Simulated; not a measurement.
# S8Er4K2Cu2, a composed functional +U: a self-consistent calculation at fixed positions

Program: an electronic-structure code (development build), plane waves with its own PAW datasets. The cell is a known structure type with other elements put in, at an estimated volume. It was generated, and needn't be a real material.

## Input

Lengths are in Å, energies in eV and positions fractional. Keys for the starting density, mixing and convergence are left out.

```yaml
crystal:
  lattice:
    - [3.878036, 0.0, 0.0]
    - [1.939018, -6.555084, 0.0]
    - [0.0, 0.0, -13.427483]
  atoms:
    - { symbol: S, position: [0.26425, 0.4715, 0.38935] }
    - { symbol: S, position: [0.73575, 0.5285, 0.88935] }
    - { symbol: S, position: [0.73575, 0.5285, 0.61065] }
    - { symbol: S, position: [0.26425, 0.4715, 0.11065] }
    - { symbol: Er, position: [0.36578, 0.26844, 0.93685] }
    - { symbol: Er, position: [0.63422, 0.73156, 0.43685] }
    - { symbol: Er, position: [0.63422, 0.73156, 0.06315] }
    - { symbol: Er, position: [0.36578, 0.26844, 0.56315] }
    - { symbol: S, position: [0.0, 0.0, 0.0] }
    - { symbol: S, position: [0.0, 0.0, 0.5] }
    - { symbol: K, position: [0.11015, 0.7797, 0.75] }
    - { symbol: K, position: [0.88985, 0.2203, 0.25] }
    - { symbol: S, position: [0.43252, 0.13496, 0.75] }
    - { symbol: S, position: [0.56748, 0.86504, 0.25] }
    - { symbol: Cu, position: [0.83744, 0.32512, 0.75] }
    - { symbol: Cu, position: [0.16256, 0.67488, 0.25] }
kpoints:
  mp_grid: { grid: [5, 3, 2], shift: [0.5, 0.5, 0.5] }
magnetization:
  spin_polarized: false
scf:
  occupations: { method: fermi_dirac }
hamiltonian:
  pseudopotentials: { kind: paw }
  xc: { exchange: r2scan, correlation: pbe }
  hubbard:
    projectors: all-electron-ortho-atomic
    sites:
      - { species: Cu, l: d, u_eff: 2.49 }
      - { species: Er, l: f, u_eff: 2.71 }
basis:
  ecutwfc: 500
```

## Result

- Free energy: -71996.5470 eV per cell, -4499.7842 eV per atom (its zero depends on the PAW datasets)
- Energy extrapolated to zero smearing: -71996.3097 eV per cell
- Valence electrons: 192
- k-points at the start of the run: 15 (the crystal's symmetry wasn't imposed)
- Spin: not polarised

Electrons near each atom are the smooth valence density's integral over a sphere (radii in Å: S 1.32, Er 1.40, K 1.40, Cu 1.40). The spheres may overlap, only waves up to 11 Å⁻¹ are summed, and the values aren't ionic charges.

| Atom | Electrons |
|---|---|
| S 1 | 5.53 |
| S 2 | 5.53 |
| S 3 | 5.53 |
| S 4 | 5.53 |
| Er 5 | 19.97 |
| Er 6 | 19.97 |
| Er 7 | 19.97 |
| Er 8 | 19.97 |
| S 9 | 5.44 |
| S 10 | 5.44 |
| K 11 | 7.88 |
| K 12 | 7.88 |
| S 13 | 5.54 |
| S 14 | 5.54 |
| Cu 15 | 18.86 |
| Cu 16 | 18.86 |

Eigenvalues of the Hubbard occupation matrices (for one spin):

- Er 5 4f: 0.03 0.68 0.99 1.00 1.00 1.00 1.00
- Er 6 4f: 0.03 0.68 0.99 1.00 1.00 1.00 1.00
- Er 7 4f: 0.03 0.68 0.99 1.00 1.00 1.00 1.00
- Er 8 4f: 0.03 0.68 0.99 1.00 1.00 1.00 1.00
- Cu 15 3d: 0.96 0.97 0.97 0.98 0.99
- Cu 16 3d: 0.96 0.97 0.97 0.98 0.99

Long-wave Fourier components of the smooth valence density, as its integral over the cell times exp(-iG·r), in electrons:

| h k l | d, Å | Re | Im |
|---|---|---|---|
| 0 0 2 | 6.714 | 7.99 | 0.00 |
| 0 1 0 | 6.555 | -25.6 | 0.00 |
| 0 1 1 | 5.891 | 51.2 | 0.00 |
| 0 1 -1 | 5.891 | -51.2 | 0.00 |
| 0 1 2 | 4.690 | 6.81 | 0.00 |
| 0 1 -2 | 4.690 | 6.81 | 0.00 |
| 1 0 0 | 3.719 | -18.2 | 0.00 |
| 1 1 0 | 3.719 | -18.2 | 0.00 |
| 0 1 3 | 3.696 | 35.9 | 0.00 |
| 0 1 -3 | 3.696 | -35.9 | 0.00 |
| 1 0 1 | 3.584 | -6.69 | -0.01 |
| 1 0 -1 | 3.584 | 6.69 | -0.01 |
| 1 1 1 | 3.584 | 6.69 | -0.01 |
| 1 1 -1 | 3.584 | -6.69 | -0.01 |

This state isn't known to be the ground state.
